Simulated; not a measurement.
# S8Mn4, PBE: a self-consistent calculation at fixed positions

Program: an electronic-structure code (development build), plane waves with its own PAW datasets. The cell is a crystal's, with a point defect. It was generated, and needn't be a real material.

## Input

Lengths are in Å, energies in eV and positions fractional. Keys for the starting density, mixing and convergence are left out.

```yaml
crystal:
  lattice:
    - [5.964056, 0.054687, 0.013549]
    - [0.054687, 6.078019, -0.005871]
    - [0.013549, -0.005871, 5.960483]
  atoms:
    - { symbol: S, position: [0.405423, 0.383283, 0.411402] }
    - { symbol: S, position: [0.097186, 0.587053, 0.901292] }
    - { symbol: S, position: [0.911094, 0.096095, 0.611286] }
    - { symbol: S, position: [0.565495, 0.903569, 0.098755] }
    - { symbol: Mn, position: [0.604211, 0.601839, 0.614035] }
    - { symbol: S, position: [0.904742, 0.396901, 0.081128] }
    - { symbol: S, position: [0.110204, 0.917382, 0.399575] }
    - { symbol: S, position: [0.385656, 0.092684, 0.895431] }
    - { symbol: S, position: [0.978719, 0.993404, 0.014335] }
    - { symbol: Mn, position: [0.485112, 0.016768, 0.508689] }
    - { symbol: Mn, position: [0.492124, 0.504711, 0.985903] }
    - { symbol: Mn, position: [0.994988, 0.499786, 0.504181] }
kpoints:
  mp_grid: { grid: [3, 3, 3], shift: [0.0, 0.5, 0.5] }
magnetization:
  spin_polarized: false
scf:
  occupations: { method: fermi_dirac }
  lower_state_search: "off"
hamiltonian:
  pseudopotentials: { kind: paw }
  xc: pbe
basis:
  ecutwfc: 420
```

## Result

- Free energy: -22806.4969 eV per cell, -1900.5414 eV per atom (its zero depends on the PAW datasets)
- Energy extrapolated to zero smearing: -22806.2656 eV per cell
- Valence electrons: 108
- k-points at the start of the run: 14
- Spin: not polarised

Electrons near each atom are the smooth valence density's integral over a sphere (radii in Å: S 1.32, Mn 1.40). The spheres may overlap, only waves up to 11 Å⁻¹ are summed, and the values aren't ionic charges.

| Atom | Electrons |
|---|---|
| S 1 | 5.41 |
| S 2 | 5.52 |
| S 3 | 5.39 |
| S 4 | 5.47 |
| Mn 5 | 14.46 |
| S 6 | 5.48 |
| S 7 | 5.43 |
| S 8 | 5.49 |
| S 9 | 5.14 |
| Mn 10 | 14.41 |
| Mn 11 | 14.28 |
| Mn 12 | 14.19 |

Long-wave Fourier components of the smooth valence density, as its integral over the cell times exp(-iG·r), in electrons:

| h k l | d, Å | Re | Im |
|---|---|---|---|
| 0 1 0 | 6.077 | -15.1 | 3.30 |
| 1 0 0 | 5.963 | -15.8 | 2.82 |
| 0 0 1 | 5.960 | -14.8 | 9.01 |
| 1 1 0 | 4.296 | -6.93 | -9.62 |
| 0 1 -1 | 4.260 | -0.43 | 4.67 |
| 0 1 1 | 4.251 | -7.06 | -7.84 |
| 1 0 1 | 4.225 | -6.89 | -8.85 |
| 1 -1 0 | 4.218 | 0.05 | -2.30 |
| 1 0 -1 | 4.206 | 0.81 | 2.19 |
| 1 1 1 | 3.488 | 27.4 | 7.30 |
| 1 1 -1 | 3.482 | 16.7 | 4.69 |
| 1 -1 1 | 3.451 | 16.0 | 10.3 |
| 1 -1 -1 | 3.436 | 16.5 | -1.30 |
| 0 2 0 | 3.039 | 43.1 | -9.87 |

This state isn't known to be the ground state.
